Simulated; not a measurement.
# Be2K2F8PbSe, a composed functional: a self-consistent calculation at fixed positions

Program: an electronic-structure code (development build), plane waves with its own PAW datasets. The cell is a crystal's, with a point defect. It was generated, and needn't be a real material.

## Input

Lengths are in Å, energies in eV and positions fractional. Keys for the starting density, mixing and convergence are left out.

```yaml
crystal:
  lattice:
    - [5.419803, 0.076024, 0.010203]
    - [-2.644063, 4.893958, -0.012724]
    - [-2.675174, 1.594949, 7.097608]
  atoms:
    - { symbol: Be, position: [0.380202, 0.606917, 0.213413] }
    - { symbol: Be, position: [0.594279, 0.413199, 0.793181] }
    - { symbol: K, position: [0.205644, 0.798949, 0.621578] }
    - { symbol: K, position: [0.81533, 0.261884, 0.358724] }
    - { symbol: F, position: [0.339882, 0.710486, 0.977147] }
    - { symbol: F, position: [0.709656, 0.348153, 0.017993] }
    - { symbol: Pb, position: [0.003432, 0.026633, 0.988905] }
    - { symbol: F, position: [0.2777, 0.715621, 0.294768] }
    - { symbol: F, position: [0.232681, 0.220918, 0.299373] }
    - { symbol: F, position: [0.737396, 0.700959, 0.29202] }
    - { symbol: F, position: [0.73572, 0.257789, 0.710076] }
    - { symbol: F, position: [0.251505, 0.273698, 0.707811] }
    - { symbol: F, position: [0.732219, 0.741466, 0.704769] }
    - { symbol: Se, position: [0.491461, 0.028765, 0.974108] }
kpoints:
  mp_grid: { grid: [4, 4, 3], shift: [0.0, 0.5, 0.5] }
magnetization:
  spin_polarized: false
scf:
  occupations: { method: fermi_dirac }
  lower_state_search: "off"
hamiltonian:
  pseudopotentials: { kind: paw }
  xc: { exchange: rpbe, correlation: pbe }
basis:
  ecutwfc: 420
```

## Result

- Free energy: -27154.8930 eV per cell, -1939.6352 eV per atom (its zero depends on the PAW datasets)
- Energy extrapolated to zero smearing: -27154.8617 eV per cell
- Valence electrons: 108
- k-points at the start of the run: 24
- Spin: not polarised

Electrons near each atom are the smooth valence density's integral over a sphere (radii in Å: Be 1.31, K 1.40, F 0.96, Pb 1.40, Se 1.40). The spheres may overlap, only waves up to 11 Å⁻¹ are summed, and the values aren't ionic charges.

| Atom | Electrons |
|---|---|
| Be 1 | 4.98 |
| Be 2 | 4.54 |
| K 3 | 7.86 |
| K 4 | 7.89 |
| F 5 | 7.05 |
| F 6 | 6.94 |
| Pb 7 | 11.94 |
| F 8 | 6.84 |
| F 9 | 6.70 |
| F 10 | 6.74 |
| F 11 | 6.75 |
| F 12 | 6.77 |
| F 13 | 6.75 |
| Se 14 | 17.71 |

Long-wave Fourier components of the smooth valence density, as its integral over the cell times exp(-iG·r), in electrons:

| h k l | d, Å | Re | Im |
|---|---|---|---|
| 0 0 1 | 7.105 | 18.9 | 2.80 |
| 0 1 0 | 4.807 | 14.7 | -3.78 |
| 1 0 0 | 4.689 | -7.37 | -0.40 |
| 1 -1 -1 | 4.580 | -12.1 | -0.29 |
| 0 1 1 | 4.470 | 20.0 | 1.72 |
| 1 0 -1 | 4.377 | -8.11 | 3.99 |
| 1 -1 0 | 4.304 | -9.27 | -2.40 |
| 0 1 -1 | 3.625 | 12.6 | -7.76 |
| 1 0 1 | 3.571 | -12.6 | -1.79 |
| 0 0 2 | 3.553 | -1.41 | 5.82 |
| 1 -1 -2 | 3.514 | -13.5 | 0.13 |
| 0 1 2 | 3.220 | 21.9 | 1.59 |
| 1 0 -2 | 3.186 | -3.74 | 0.72 |
| 1 -1 1 | 3.164 | -3.52 | -1.63 |

This state isn't known to be the ground state.
